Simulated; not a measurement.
# F6NaVCs2, r2SCAN: a self-consistent calculation at fixed positions

Program: an electronic-structure code (development build), plane waves with its own PAW datasets. The cell is a known structure type with other elements put in, at an estimated volume. It was generated, and needn't be a real material.

## Input

Lengths are in Å, energies in eV and positions fractional. Keys for the starting density, mixing and convergence are left out.

```yaml
crystal:
  lattice:
    - [0.0, 4.24154672, 4.24154672]
    - [4.24154672, 0.0, 4.24154672]
    - [4.24154672, 4.24154672, 0.0]
  atoms:
    - { symbol: F, position: [0.77, 0.23, 0.23] }
    - { symbol: F, position: [0.23, 0.77, 0.23] }
    - { symbol: F, position: [0.23, 0.77, 0.77] }
    - { symbol: F, position: [0.77, 0.23, 0.77] }
    - { symbol: F, position: [0.23, 0.23, 0.77] }
    - { symbol: F, position: [0.77, 0.77, 0.23] }
    - { symbol: Na, position: [0.5, 0.5, 0.5] }
    - { symbol: V, position: [0.0, 0.0, 0.0] }
    - { symbol: Cs, position: [0.25, 0.25, 0.25] }
    - { symbol: Cs, position: [0.75, 0.75, 0.75] }
kpoints:
  mp_grid: { grid: [4, 4, 4], shift: [0.0, 0.0, 0.0] }
magnetization:
  spin_polarized: false
scf:
  occupations: { method: fermi_dirac }
  lower_state_search: "off"
hamiltonian:
  pseudopotentials: { kind: paw }
  xc: r2scan
basis:
  ecutwfc: 500
```

## Result

- Free energy: -20649.1353 eV per cell, -2064.9135 eV per atom (its zero depends on the PAW datasets)
- Energy extrapolated to zero smearing: -20648.9469 eV per cell
- Valence electrons: 82
- k-points at the start of the run: 8
- Spin: not polarised

Electrons near each atom are the smooth valence density's integral over a sphere (radii in Å: F 0.96, Na 1.40, V 1.40, Cs 1.40). The spheres may overlap, only waves up to 11 Å⁻¹ are summed, and the values aren't ionic charges.

| Atom | Electrons |
|---|---|
| F 1 | 6.76 |
| F 2 | 6.76 |
| F 3 | 6.76 |
| F 4 | 6.76 |
| F 5 | 6.76 |
| F 6 | 6.76 |
| Na 7 | 8.41 |
| V 8 | 12.88 |
| Cs 9 | 6.73 |
| Cs 10 | 6.73 |

Long-wave Fourier components of the smooth valence density, as the integral over the cell of the density times exp(-iG·r), in electrons:

| h k l | d, Å | Re | Im |
|---|---|---|---|
| 0 0 1 | 4.898 | 7.61 | 0.00 |
| 0 1 0 | 4.898 | 7.61 | 0.00 |
| 1 0 0 | 4.898 | 7.61 | 0.00 |
| 1 1 1 | 4.898 | 7.61 | 0.00 |
| 0 1 1 | 4.242 | 20.3 | 0.00 |
| 1 0 1 | 4.242 | 20.3 | 0.00 |
| 1 1 0 | 4.242 | 20.3 | 0.00 |
| 0 1 -1 | 2.999 | 10.5 | 0.00 |
| 1 0 -1 | 2.999 | 10.5 | 0.00 |
| 1 1 2 | 2.999 | 10.5 | 0.00 |
| 1 2 1 | 2.999 | 10.5 | 0.00 |
| 1 -1 0 | 2.999 | 10.5 | 0.00 |
| 2 1 1 | 2.999 | 10.5 | 0.00 |
| 0 1 2 | 2.558 | -0.10 | 0.00 |

This state isn't known to be the ground state.
